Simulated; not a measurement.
# Ag14Ge14Ca7, r2SCAN: a self-consistent calculation at fixed positions

Program: an electronic-structure code (development build), plane waves with its own PAW datasets. The cell is a slab in vacuum. It was generated, and needn't be a real material.

## Input

Lengths are in Å, energies in eV and positions fractional. Keys for the starting density, mixing and convergence are left out.

```yaml
crystal:
  lattice:
    - [4.407892, 0.0, 0.0]
    - [-2.351018, -5.888967, 0.0]
    - [0.0, 0.0, 36.100854]
  atoms:
    - { symbol: Ag, position: [0.283644, 0.516799, 0.008978] }
    - { symbol: Ag, position: [0.355102, 0.812897, 0.118752] }
    - { symbol: Ag, position: [0.600676, 0.080871, 0.22277] }
    - { symbol: Ag, position: [0.694024, 0.363661, 0.338215] }
    - { symbol: Ag, position: [0.821761, 0.699017, 0.438271] }
    - { symbol: Ag, position: [0.974505, 0.929007, 0.543182] }
    - { symbol: Ag, position: [0.195726, 0.276149, 0.648781] }
    - { symbol: Ag, position: [0.834992, 0.694738, 0.069495] }
    - { symbol: Ag, position: [0.984595, 0.983381, 0.177253] }
    - { symbol: Ag, position: [0.044654, 0.230737, 0.28715] }
    - { symbol: Ag, position: [0.295293, 0.560726, 0.376161] }
    - { symbol: Ag, position: [0.413216, 0.802926, 0.496078] }
    - { symbol: Ag, position: [0.597562, 0.126454, 0.598853] }
    - { symbol: Ag, position: [0.694295, 0.417442, 0.706961] }
    - { symbol: Ge, position: [0.639894, 0.366716, 0.028224] }
    - { symbol: Ge, position: [0.748497, 0.597821, 0.127905] }
    - { symbol: Ge, position: [0.813678, 0.830584, 0.242071] }
    - { symbol: Ge, position: [0.020645, 0.065303, 0.346924] }
    - { symbol: Ge, position: [0.217297, 0.432868, 0.459584] }
    - { symbol: Ge, position: [0.335646, 0.695844, 0.562537] }
    - { symbol: Ge, position: [0.513026, 0.949657, 0.67237] }
    - { symbol: Ge, position: [0.444374, 0.956263, 0.048294] }
    - { symbol: Ge, position: [0.510295, 0.213458, 0.165374] }
    - { symbol: Ge, position: [0.664616, 0.463255, 0.268738] }
    - { symbol: Ge, position: [0.850491, 0.708529, 0.364454] }
    - { symbol: Ge, position: [0.035512, 0.055286, 0.489322] }
    - { symbol: Ge, position: [0.09795, 0.300571, 0.585652] }
    - { symbol: Ge, position: [0.278392, 0.569571, 0.693592] }
    - { symbol: Ca, position: [0.134925, 0.277714, 0.089874] }
    - { symbol: Ca, position: [0.261975, 0.493296, 0.199063] }
    - { symbol: Ca, position: [0.405027, 0.787697, 0.296942] }
    - { symbol: Ca, position: [0.611526, 0.128935, 0.408164] }
    - { symbol: Ca, position: [0.670526, 0.404475, 0.517179] }
    - { symbol: Ca, position: [0.782375, 0.666431, 0.623146] }
    - { symbol: Ca, position: [0.959223, 0.954274, 0.746735] }
kpoints:
  mp_grid: { grid: [5, 3, 1], shift: [0.5, 0.5, 0.0] }
magnetization:
  spin_polarized: false
scf:
  occupations: { method: fermi_dirac }
  lower_state_search: "off"
hamiltonian:
  pseudopotentials: { kind: paw }
  xc: r2scan
basis:
  ecutwfc: 500
```

## Result

- Free energy: -179444.6882 eV per cell, -5126.9911 eV per atom (its zero depends on the PAW datasets)
- Energy extrapolated to zero smearing: -179444.4717 eV per cell
- Valence electrons: 532
- k-points at the start of the run: 8
- Spin: not polarised

Electrons near each atom are the smooth valence density's integral over a sphere (radii in Å: Ag 1.40, Ge 1.40, Ca 1.40). The spheres may overlap, only waves up to 11 Å⁻¹ are summed, and the values aren't ionic charges.

| Atom | Electrons |
|---|---|
| Ag 1 | 18.13 |
| Ag 2 | 18.19 |
| Ag 3 | 18.44 |
| Ag 4 | 18.39 |
| Ag 5 | 18.07 |
| Ag 6 | 18.53 |
| Ag 7 | 18.28 |
| Ag 8 | 18.40 |
| Ag 9 | 18.32 |
| Ag 10 | 18.24 |
| Ag 11 | 18.29 |
| Ag 12 | 18.29 |
| Ag 13 | 18.35 |
| Ag 14 | 18.17 |
| Ge 15 | 13.21 |
| Ge 16 | 13.29 |
| Ge 17 | 13.38 |
| Ge 18 | 13.26 |
| Ge 19 | 13.02 |
| Ge 20 | 13.10 |
| Ge 21 | 12.87 |
| Ge 22 | 12.83 |
| Ge 23 | 13.32 |
| Ge 24 | 13.09 |
| Ge 25 | 13.66 |
| Ge 26 | 13.49 |
| Ge 27 | 13.55 |
| Ge 28 | 13.25 |
| Ca 29 | 8.39 |
| Ca 30 | 8.47 |
| Ca 31 | 8.52 |
| Ca 32 | 8.36 |
| Ca 33 | 8.43 |
| Ca 34 | 8.41 |
| Ca 35 | 8.22 |

Long-wave Fourier components of the smooth valence density, as its integral over the cell times exp(-iG·r), in electrons:

| h k l | d, Å | Re | Im |
|---|---|---|---|
| 0 0 1 | 36.101 | -108 | -120 |
| 0 0 2 | 18.050 | 10.3 | -110 |
| 0 0 3 | 12.034 | 44.4 | -23.0 |
| 0 0 4 | 9.025 | 2.28 | -17.0 |
| 0 0 5 | 7.220 | -20.1 | -12.6 |
| 0 0 6 | 6.017 | 28.8 | -46.3 |
| 0 1 0 | 5.889 | -13.5 | 8.03 |
| 0 1 1 | 5.812 | 3.21 | -2.11 |
| 0 1 -1 | 5.812 | -22.7 | 13.8 |
| 0 1 2 | 5.598 | -18.1 | 13.0 |
| 0 1 -2 | 5.598 | -10.9 | 72.5 |
| 0 1 3 | 5.290 | -15.6 | 3.56 |
| 0 1 -3 | 5.290 | -117 | -86.7 |
| 0 0 7 | 5.157 | 0.48 | -14.7 |

This state isn't known to be the ground state.
